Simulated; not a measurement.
# CuOCa2Br2, a composed functional: a self-consistent calculation at fixed positions

Program: an electronic-structure code (development build), plane waves with its own PAW datasets. The cell is a crystal's, with a point defect. It was generated, and needn't be a real material.

## Input

Lengths are in Å, energies in eV and positions fractional. Keys for the starting density, mixing and convergence are left out.

```yaml
crystal:
  lattice:
    - [-0.001488, 3.82306, 0.012459]
    - [3.833226, -0.001488, 0.008476]
    - [1.896987, 1.883031, -8.582054]
  atoms:
    - { symbol: Cu, position: [0.995138, 0.009659, 0.997649] }
    - { symbol: O, position: [0.001134, 0.47876, 0.982275] }
    - { symbol: Ca, position: [0.394577, 0.418294, 0.184488] }
    - { symbol: Ca, position: [0.589789, 0.579193, 0.81601] }
    - { symbol: Br, position: [0.143949, 0.180589, 0.665938] }
    - { symbol: Br, position: [0.819849, 0.842421, 0.338155] }
kpoints:
  mp_grid: { grid: [5, 5, 2], shift: [0.0, 0.0, 0.0] }
magnetization:
  spin_polarized: false
scf:
  occupations: { method: fermi_dirac }
  lower_state_search: "off"
hamiltonian:
  pseudopotentials: { kind: paw }
  xc: { exchange: rpbe, correlation: pbe }
total_charge: 1
basis:
  ecutwfc: 420
```

## Result

- Free energy: -16435.7532 eV per cell, -2739.2922 eV per atom (its zero depends on the PAW datasets)
- Energy extrapolated to zero smearing: -16435.7515 eV per cell
- Valence electrons: 58
- k-points at the start of the run: 26
- Spin: not polarised

Electrons near each atom are the smooth valence density's integral over a sphere (radii in Å: Cu 1.40, O 0.95, Ca 1.40, Br 1.40). The spheres may overlap, only waves up to 11 Å⁻¹ are summed, and the values aren't ionic charges.

| Atom | Electrons |
|---|---|
| Cu 1 | 18.87 |
| O 2 | 5.70 |
| Ca 3 | 8.36 |
| Ca 4 | 8.45 |
| Br 5 | 6.08 |
| Br 6 | 6.06 |

Long-wave Fourier components of the smooth valence density, as its integral over the cell times exp(-iG·r), in electrons:

| h k l | d, Å | Re | Im |
|---|---|---|---|
| 0 0 1 | 8.592 | 24.7 | 1.02 |
| 0 0 2 | 4.296 | 7.51 | 1.79 |
| 0 1 0 | 3.745 | 3.16 | -2.02 |
| 0 1 1 | 3.738 | 4.42 | -2.39 |
| 1 0 0 | 3.737 | 14.4 | 0.41 |
| 1 0 1 | 3.727 | 13.3 | 1.09 |
| 0 1 -1 | 3.192 | 4.79 | -0.79 |
| 1 0 -1 | 3.189 | 15.5 | -0.99 |
| 0 1 2 | 3.179 | 6.88 | -1.51 |
| 1 0 2 | 3.170 | 14.6 | 1.36 |
| 0 0 3 | 2.864 | 13.2 | 1.89 |
| 1 -1 0 | 2.708 | 24.3 | 3.11 |
| 1 1 1 | 2.706 | 24.5 | -0.49 |
| 1 1 0 | 2.587 | 11.9 | -0.76 |

This state isn't known to be the ground state.
